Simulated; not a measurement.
# Ga4S6, r2SCAN: a self-consistent calculation at fixed positions

Program: an electronic-structure code (development build), plane waves with its own PAW datasets. The cell is a known structure type with other elements put in, at an estimated volume, with no exact symmetry. It was generated, and needn't be a real material.

## Input

Lengths are in Å, energies in eV and positions fractional. Keys for the starting density, mixing and convergence are left out.

```yaml
crystal:
  lattice:
    - [-0.03342647, 6.26130213, -0.04613849]
    - [5.46577298, -3.15967916, 0.06497089]
    - [3.52025316, 0.02434815, -5.79783162]
  atoms:
    - { symbol: Ga, position: [0.419074, 0.058127, 0.84739] }
    - { symbol: Ga, position: [0.680892, 0.11094, 0.360928] }
    - { symbol: Ga, position: [0.1247, 0.424039, 0.907513] }
    - { symbol: Ga, position: [0.237305, 0.428905, 0.38983] }
    - { symbol: S, position: [0.092876, 0.062513, 0.943764] }
    - { symbol: S, position: [0.846469, 0.91242, 0.544583] }
    - { symbol: S, position: [0.248344, 0.67083, 0.531901] }
    - { symbol: S, position: [0.445904, 0.650875, 0.009751] }
    - { symbol: S, position: [0.769108, 0.366892, 0.975178] }
    - { symbol: S, position: [0.545553, 0.379743, 0.481116] }
kpoints:
  mp_grid: { grid: [4, 4, 3], shift: [0.0, 0.0, 0.0] }
magnetization:
  spin_polarized: false
scf:
  occupations: { method: fermi_dirac }
  lower_state_search: "off"
hamiltonian:
  pseudopotentials: { kind: paw }
  xc: r2scan
basis:
  ecutwfc: 500
```

## Result

- Free energy: -20600.0782 eV per cell, -2060.0078 eV per atom (its zero depends on the PAW datasets)
- Energy extrapolated to zero smearing: -20600.0782 eV per cell
- Valence electrons: 88
- k-points at the start of the run: 26
- Spin: not polarised

Electrons near each atom are the smooth valence density's integral over a sphere (radii in Å: Ga 1.40, S 1.32). The spheres may overlap, only waves up to 11 Å⁻¹ are summed, and the values aren't ionic charges.

| Atom | Electrons |
|---|---|
| Ga 1 | 12.26 |
| Ga 2 | 12.38 |
| Ga 3 | 13.06 |
| Ga 4 | 12.51 |
| S 5 | 5.61 |
| S 6 | 5.41 |
| S 7 | 5.64 |
| S 8 | 5.47 |
| S 9 | 5.54 |
| S 10 | 5.50 |

Long-wave Fourier components of the smooth valence density, as its integral over the cell times exp(-iG·r), in electrons:

| h k l | d, Å | Re | Im |
|---|---|---|---|
| 0 0 1 | 5.824 | -0.15 | 3.41 |
| 1 -1 0 | 5.244 | -11.9 | 18.1 |
| 1 0 0 | 5.164 | -7.06 | -13.3 |
| 0 1 1 | 5.161 | -2.92 | 2.32 |
| 0 1 0 | 4.679 | -3.70 | -18.7 |
| 1 0 1 | 4.595 | 14.0 | -5.12 |
| 1 -1 -1 | 4.572 | -14.4 | -4.41 |
| 1 -1 1 | 3.454 | 5.99 | -6.93 |
| 1 0 -1 | 3.398 | -4.12 | -7.85 |
| 0 1 2 | 3.364 | 9.27 | 0.44 |
| 1 -2 -1 | 3.155 | 3.18 | -23.1 |
| 2 -1 0 | 3.130 | 19.5 | 6.08 |
| 1 1 1 | 3.127 | 1.55 | -31.9 |
| 0 1 -1 | 2.978 | 2.02 | -4.68 |

This state isn't known to be the ground state.
